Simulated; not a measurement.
# Ge3Pd3Mn3, a composed functional: a self-consistent calculation at fixed positions

Program: an electronic-structure code (development build), plane waves with its own PAW datasets. The cell is strained, with displaced atoms. It was generated, and needn't be a real material.

## Input

Lengths are in Å, energies in eV and positions fractional. Keys for the starting density, mixing and convergence are left out.

```yaml
crystal:
  lattice:
    - [3.172495, 5.595162, 0.026687]
    - [-3.231396, 5.629169, 0.044474]
    - [-0.009584, 0.022136, 3.507246]
  atoms:
    - { symbol: Ge, position: [0.329157, 0.33665, 0.986793] }
    - { symbol: Ge, position: [0.668324, 0.670568, 0.004667] }
    - { symbol: Ge, position: [0.014584, 0.001218, 0.499405] }
    - { symbol: Pd, position: [0.257511, 0.740648, 0.00611] }
    - { symbol: Pd, position: [0.740567, 0.999719, 0.998526] }
    - { symbol: Pd, position: [0.991259, 0.254592, 0.012229] }
    - { symbol: Mn, position: [0.587727, 0.397078, 0.492281] }
    - { symbol: Mn, position: [0.413825, 0.000401, 0.509064] }
    - { symbol: Mn, position: [0.988587, 0.599044, 0.507484] }
kpoints:
  mp_grid: { grid: [3, 3, 5], shift: [0.5, 0.5, 0.5] }
magnetization:
  spin_polarized: false
scf:
  occupations: { method: fermi_dirac, width: 0.0762 }
  lower_state_search: "off"
hamiltonian:
  pseudopotentials: { kind: paw }
  xc: { exchange: rpw86, correlation: lyp }
basis:
  ecutwfc: 420
```

## Result

- Free energy: -45790.6643 eV per cell, -5087.8516 eV per atom (its zero depends on the PAW datasets)
- Energy extrapolated to zero smearing: -45790.5064 eV per cell
- Valence electrons: 141
- k-points at the start of the run: 23
- Spin: not polarised

Electrons near each atom are the smooth valence density's integral over a sphere (radii in Å: Ge 1.40, Pd 1.40, Mn 1.40). The spheres may overlap, only waves up to 11 Å⁻¹ are summed, and the values aren't ionic charges.

| Atom | Electrons |
|---|---|
| Ge 1 | 13.43 |
| Ge 2 | 13.46 |
| Ge 3 | 13.79 |
| Pd 4 | 17.72 |
| Pd 5 | 17.69 |
| Pd 6 | 17.73 |
| Mn 7 | 14.48 |
| Mn 8 | 14.53 |
| Mn 9 | 14.51 |

Long-wave Fourier components of the smooth valence density, as its integral over the cell times exp(-iG·r), in electrons:

| h k l | d, Å | Re | Im |
|---|---|---|---|
| 1 1 0 | 5.612 | 5.14 | 0.54 |
| 0 1 0 | 5.587 | 6.24 | -0.10 |
| 1 0 0 | 5.537 | 4.85 | 0.70 |
| 0 0 1 | 3.507 | 15.3 | -0.22 |
| 1 2 0 | 3.245 | 3.01 | -0.23 |
| 2 1 0 | 3.216 | 4.03 | -8.68 |
| 1 -1 0 | 3.202 | 2.46 | 2.82 |
| 1 1 1 | 2.991 | -2.82 | -2.09 |
| 0 1 1 | 2.985 | -2.46 | 1.03 |
| 1 0 1 | 2.965 | -0.29 | -0.12 |
| 1 0 -1 | 2.961 | -2.26 | 1.37 |
| 1 1 -1 | 2.957 | 0.84 | 2.32 |
| 0 1 -1 | 2.956 | -2.26 | 0.13 |
| 2 2 0 | 2.806 | 8.58 | -1.45 |

This state isn't known to be the ground state.
